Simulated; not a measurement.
# Ni2F6Tl2, PBE +U: a self-consistent calculation at fixed positions

Program: an electronic-structure code (development build), plane waves with its own PAW datasets. The cell is a known structure type with other elements put in, at an estimated volume. It was generated, and needn't be a real material.

## Input

Lengths are in Å, energies in eV and positions fractional. Keys for the starting density, mixing and convergence are left out.

```yaml
crystal:
  lattice:
    - [0.0, 3.98069849, 3.98069849]
    - [3.98069849, 0.0, 3.98069849]
    - [3.98069849, 3.98069849, 0.0]
  atoms:
    - { symbol: Ni, position: [0.0, 0.0, 0.0], spin: 2.0 }
    - { symbol: Ni, position: [0.5, 0.5, 0.5], spin: -2.0 }
    - { symbol: F, position: [0.75, 0.25, 0.25] }
    - { symbol: F, position: [0.25, 0.75, 0.75] }
    - { symbol: F, position: [0.25, 0.75, 0.25] }
    - { symbol: F, position: [0.75, 0.25, 0.75] }
    - { symbol: F, position: [0.25, 0.25, 0.75] }
    - { symbol: F, position: [0.75, 0.75, 0.25] }
    - { symbol: Tl, position: [0.25, 0.25, 0.25] }
    - { symbol: Tl, position: [0.75, 0.75, 0.75] }
kpoints:
  mp_grid: { grid: [4, 4, 4], shift: [0.0, 0.0, 0.0] }
magnetization:
  spin_polarized: true
scf:
  occupations: { method: fermi_dirac, width: 0.0499 }
hamiltonian:
  pseudopotentials: { kind: paw }
  xc: pbe
  hubbard:
    projectors: all-electron-ortho-atomic
    sites: [{ species: Ni, l: d, u_eff: 2.3 }]
basis:
  ecutwfc: 420
```

## Result

- Free energy: -39417.3429 eV per cell, -3941.7343 eV per atom (its zero depends on the PAW datasets)
- Energy extrapolated to zero smearing: -39417.3429 eV per cell
- Valence electrons: 104
- k-points at the start of the run: 8
- Spin: collinear
- Total spin moment of the cell: about 0.0 μB

Electrons near each atom are the smooth valence density's integral over a sphere (radii in Å: Ni 1.38, F 0.96, Tl 1.40). The spheres may overlap, only waves up to 11 Å⁻¹ are summed, and the values aren't ionic charges. The spin moments are the program's own, from other spheres that don't overlap.

| Atom | Electrons | Spin moment, μB |
|---|---|---|
| Ni 1 | 17.70 | 1.64 |
| Ni 2 | 17.70 | -1.64 |
| F 3 | 6.73 | 0.00 |
| F 4 | 6.73 | 0.00 |
| F 5 | 6.73 | 0.00 |
| F 6 | 6.73 | 0.00 |
| F 7 | 6.73 | 0.00 |
| F 8 | 6.73 | 0.00 |
| Tl 9 | 11.19 | 0.00 |
| Tl 10 | 11.19 | 0.00 |

Long-wave Fourier components of the smooth valence density, as its integral over the cell times exp(-iG·r), in electrons:

| h k l | d, Å | Re | Im |
|---|---|---|---|
| 0 1 1 | 3.981 | 24.4 | 0.00 |
| 1 0 1 | 3.981 | 24.4 | 0.00 |
| 1 1 0 | 3.981 | 24.4 | 0.00 |
| 0 1 -1 | 2.815 | 28.4 | 0.00 |
| 1 0 -1 | 2.815 | 28.4 | 0.00 |
| 1 1 2 | 2.815 | 28.4 | 0.00 |
| 1 2 1 | 2.815 | 28.4 | 0.00 |
| 1 -1 0 | 2.815 | 28.4 | 0.00 |
| 2 1 1 | 2.815 | 28.4 | 0.00 |
| 0 0 2 | 2.298 | -14.0 | 0.00 |
| 0 2 0 | 2.298 | -14.0 | 0.00 |
| 2 0 0 | 2.298 | -14.0 | 0.00 |
| 2 2 2 | 2.298 | -14.0 | 0.00 |
| 0 2 2 | 1.990 | 52.3 | 0.00 |

This state isn't known to be the ground state.
